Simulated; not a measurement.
# Ru2Sb4, PBE: a self-consistent calculation at fixed positions

Program: an electronic-structure code (development build), plane waves with its own PAW datasets. The cell is a known structure type with other elements put in, at an estimated volume. It was generated, and needn't be a real material.

## Input

Lengths are in Å, energies in eV and positions fractional. Keys for the starting density, mixing and convergence are left out.

```yaml
crystal:
  lattice:
    - [5.83264, 0.0, 0.0]
    - [0.0, 6.585871, 0.0]
    - [0.0, 0.0, 3.171138]
  atoms:
    - { symbol: Ru, position: [0.0, 0.0, 0.0] }
    - { symbol: Ru, position: [0.5, 0.5, 0.5] }
    - { symbol: Sb, position: [0.1763, 0.3624, 0.0] }
    - { symbol: Sb, position: [0.8237, 0.6376, 0.0] }
    - { symbol: Sb, position: [0.6763, 0.1376, 0.5] }
    - { symbol: Sb, position: [0.3237, 0.8624, 0.5] }
kpoints:
  mp_grid: { grid: [3, 3, 6], shift: [0.5, 0.5, 0.0] }
magnetization:
  spin_polarized: false
scf:
  occupations: { method: fermi_dirac }
  lower_state_search: "off"
hamiltonian:
  pseudopotentials: { kind: paw }
  xc: pbe
basis:
  ecutwfc: 420
```

## Result

- Free energy: -37696.3095 eV per cell, -6282.7182 eV per atom (its zero depends on the PAW datasets)
- Energy extrapolated to zero smearing: -37696.2964 eV per cell
- Valence electrons: 92
- k-points at the start of the run: 16
- Spin: not polarised

Electrons near each atom are the smooth valence density's integral over a sphere (radii in Å: Ru 1.40, Sb 1.40). The spheres may overlap, only waves up to 11 Å⁻¹ are summed, and the values aren't ionic charges.

| Atom | Electrons |
|---|---|
| Ru 1 | 15.40 |
| Ru 2 | 15.40 |
| Sb 3 | 13.31 |
| Sb 4 | 13.31 |
| Sb 5 | 13.31 |
| Sb 6 | 13.31 |

Long-wave Fourier components of the smooth valence density, as its integral over the cell times exp(-iG·r), in electrons:

| h k l | d, Å | Re | Im |
|---|---|---|---|
| 1 1 0 | 4.366 | 11.9 | 0.00 |
| 1 -1 0 | 4.366 | 11.9 | 0.00 |
| 0 2 0 | 3.293 | 14.9 | 0.00 |
| 2 0 0 | 2.916 | -1.97 | 0.00 |
| 1 2 0 | 2.868 | 30.0 | 0.00 |
| 1 -2 0 | 2.868 | -30.0 | 0.00 |
| 0 1 1 | 2.857 | -3.59 | 0.00 |
| 0 1 -1 | 2.857 | -3.59 | 0.00 |
| 1 0 1 | 2.786 | 33.1 | 0.00 |
| 1 0 -1 | 2.786 | 33.1 | 0.00 |
| 2 1 0 | 2.667 | -19.4 | 0.00 |
| 2 -1 0 | 2.667 | 19.4 | 0.00 |
| 1 1 1 | 2.566 | -21.0 | 0.00 |
| 1 1 -1 | 2.566 | -21.0 | 0.00 |

This state isn't known to be the ground state.
